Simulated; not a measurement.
# Er2Fe4, PBE: a self-consistent calculation at fixed positions

Program: an electronic-structure code (development build), plane waves with its own PAW datasets. The cell is a known structure type with other elements put in, at an estimated volume. It was generated, and needn't be a real material.

## Input

Lengths are in Å, energies in eV and positions fractional. Keys for the starting density, mixing and convergence are left out.

```yaml
crystal:
  lattice:
    - [0.0, 3.59932942, 3.59932942]
    - [3.59932942, 0.0, 3.59932942]
    - [3.59932942, 3.59932942, 0.0]
  atoms:
    - { symbol: Er, position: [0.125, 0.125, 0.125], spin: 3.0 }
    - { symbol: Er, position: [0.875, 0.875, 0.875], spin: -3.0 }
    - { symbol: Fe, position: [0.5, 0.5, 0.5], spin: 4.0 }
    - { symbol: Fe, position: [0.0, 0.5, 0.5], spin: -4.0 }
    - { symbol: Fe, position: [0.5, 0.5, 0.0], spin: 4.0 }
    - { symbol: Fe, position: [0.5, 0.0, 0.5], spin: -4.0 }
kpoints:
  mp_grid: { grid: [4, 4, 4], shift: [0.0, 0.0, 0.0] }
magnetization:
  spin_polarized: true
scf:
  occupations: { method: fermi_dirac }
hamiltonian:
  pseudopotentials: { kind: paw }
  xc: pbe
basis:
  ecutwfc: 420
```

## Result

- Free energy: -42096.6176 eV per cell, -7016.1029 eV per atom (its zero depends on the PAW datasets)
- Energy extrapolated to zero smearing: -42096.4515 eV per cell
- Valence electrons: 108
- k-points at the start of the run: 36 (the crystal's symmetry wasn't imposed)
- Spin: collinear
- Total spin moment of the cell: about -12.4 μB

Electrons near each atom are the smooth valence density's integral over a sphere (radii in Å: Er 1.40, Fe 1.40). The spheres may overlap, only waves up to 11 Å⁻¹ are summed, and the values aren't ionic charges. The spin moments are the program's own, from other spheres that don't overlap.

| Atom | Electrons | Spin moment, μB |
|---|---|---|
| Er 1 | 20.14 | -2.48 |
| Er 2 | 20.14 | -2.48 |
| Fe 3 | 15.79 | -2.00 |
| Fe 4 | 15.79 | -2.00 |
| Fe 5 | 15.79 | -2.00 |
| Fe 6 | 15.79 | -2.00 |

Long-wave Fourier components of the smooth valence density, as its integral over the cell times exp(-iG·r), in electrons:

| h k l | d, Å | Re | Im |
|---|---|---|---|
| 0 1 0 | 4.156 | -2.21 | 0.00 |
| 1 0 0 | 4.156 | -2.21 | 0.00 |
| 0 0 1 | 4.156 | -2.21 | 0.00 |
| 1 1 1 | 4.156 | 2.21 | 0.00 |
| 0 1 -1 | 2.545 | 25.6 | 0.00 |
| 1 0 -1 | 2.545 | 25.6 | 0.00 |
| 1 2 1 | 2.545 | -25.6 | 0.00 |
| 1 -1 0 | 2.545 | 25.6 | 0.00 |
| 2 1 1 | 2.545 | -25.6 | 0.00 |
| 1 1 2 | 2.545 | -25.6 | 0.00 |
| 0 2 1 | 2.171 | -33.7 | 0.00 |
| 1 1 -1 | 2.171 | 33.7 | 0.00 |
| 1 2 0 | 2.171 | -33.7 | 0.00 |
| 1 -1 1 | 2.171 | 33.7 | 0.00 |

This state isn't known to be the ground state. An open f shell has many self-consistent states, and a run often ends in a higher one.
